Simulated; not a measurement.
# BaEr2CoS5, PBEsol +U: a self-consistent calculation at fixed positions

Program: an electronic-structure code (development build), plane waves with its own PAW datasets. The cell is a known structure type with other elements put in, then strained and with its atoms displaced. It was generated, and needn't be a real material.

## Input

Lengths are in Å, energies in eV and positions fractional. Keys for the starting density, mixing and convergence are left out.

```yaml
crystal:
  lattice:
    - [-0.085994, 6.269025, -0.030745]
    - [4.134653, -0.05565, 0.025976]
    - [1.984604, 3.137115, -6.26048]
  atoms:
    - { symbol: Ba, position: [0.977811, 0.035681, 0.001978] }
    - { symbol: Er, position: [0.695008, 0.231601, 0.621157] }
    - { symbol: Er, position: [0.308212, 0.786963, 0.412187] }
    - { symbol: Co, position: [0.46885, 0.50231, 0.01818] }
    - { symbol: S, position: [0.507212, 0.990462, 0.981941] }
    - { symbol: S, position: [0.094683, 0.335828, 0.319712] }
    - { symbol: S, position: [0.620788, 0.394091, 0.26012] }
    - { symbol: S, position: [0.887591, 0.666659, 0.696549] }
    - { symbol: S, position: [0.426924, 0.666652, 0.685345] }
kpoints:
  mp_grid: { grid: [3, 5, 3], shift: [0.0, 0.0, 0.5] }
magnetization:
  spin_polarized: false
scf:
  occupations: { method: methfessel_paxton, width: 0.0123 }
hamiltonian:
  pseudopotentials: { kind: paw }
  xc: pbesol
  hubbard:
    projectors: all-electron-ortho-atomic
    sites: [{ species: Co, l: d, u_eff: 6.79 }]
basis:
  ecutwfc: 420
```

## Result

- Free energy: -39331.7714 eV per cell, -4370.1968 eV per atom (its zero depends on the PAW datasets)
- Energy extrapolated to zero smearing: -39331.7714 eV per cell
- Valence electrons: 101
- k-points at the start of the run: 23
- Spin: not polarised

Electrons near each atom are the smooth valence density's integral over a sphere (radii in Å: Ba 1.40, Er 1.40, Co 1.39, S 1.32). The spheres may overlap, only waves up to 11 Å⁻¹ are summed, and the values aren't ionic charges.

| Atom | Electrons |
|---|---|
| Ba 1 | 7.43 |
| Er 2 | 20.63 |
| Er 3 | 20.40 |
| Co 4 | 17.43 |
| S 5 | 6.03 |
| S 6 | 5.50 |
| S 7 | 5.50 |
| S 8 | 5.55 |
| S 9 | 5.60 |

Eigenvalues of the Hubbard occupation matrices (for one spin):

- Co 4 3d: 0.48 0.60 0.95 0.97 0.97

Long-wave Fourier components of the smooth valence density, as its integral over the cell times exp(-iG·r), in electrons:

| h k l | d, Å | Re | Im |
|---|---|---|---|
| 0 0 1 | 6.258 | -8.86 | 1.72 |
| 1 0 1 | 5.625 | -25.5 | 0.74 |
| 1 0 0 | 5.582 | -26.4 | -0.04 |
| 0 1 0 | 3.939 | -8.21 | -0.10 |
| 0 1 1 | 3.910 | 1.24 | -0.95 |
| 1 -1 0 | 3.494 | -15.9 | 3.30 |
| 1 0 2 | 3.488 | 15.1 | -4.68 |
| 1 0 -1 | 3.458 | 14.4 | 0.59 |
| 1 1 1 | 3.408 | -16.4 | 5.45 |
| 2 0 1 | 3.134 | 37.1 | 1.22 |
| 0 0 2 | 3.129 | 17.6 | -5.29 |
| 1 -1 1 | 3.071 | 39.0 | -0.23 |
| 1 -1 -1 | 3.030 | 31.8 | 7.71 |
| 1 1 0 | 2.999 | 38.2 | -1.71 |

This state isn't known to be the ground state.
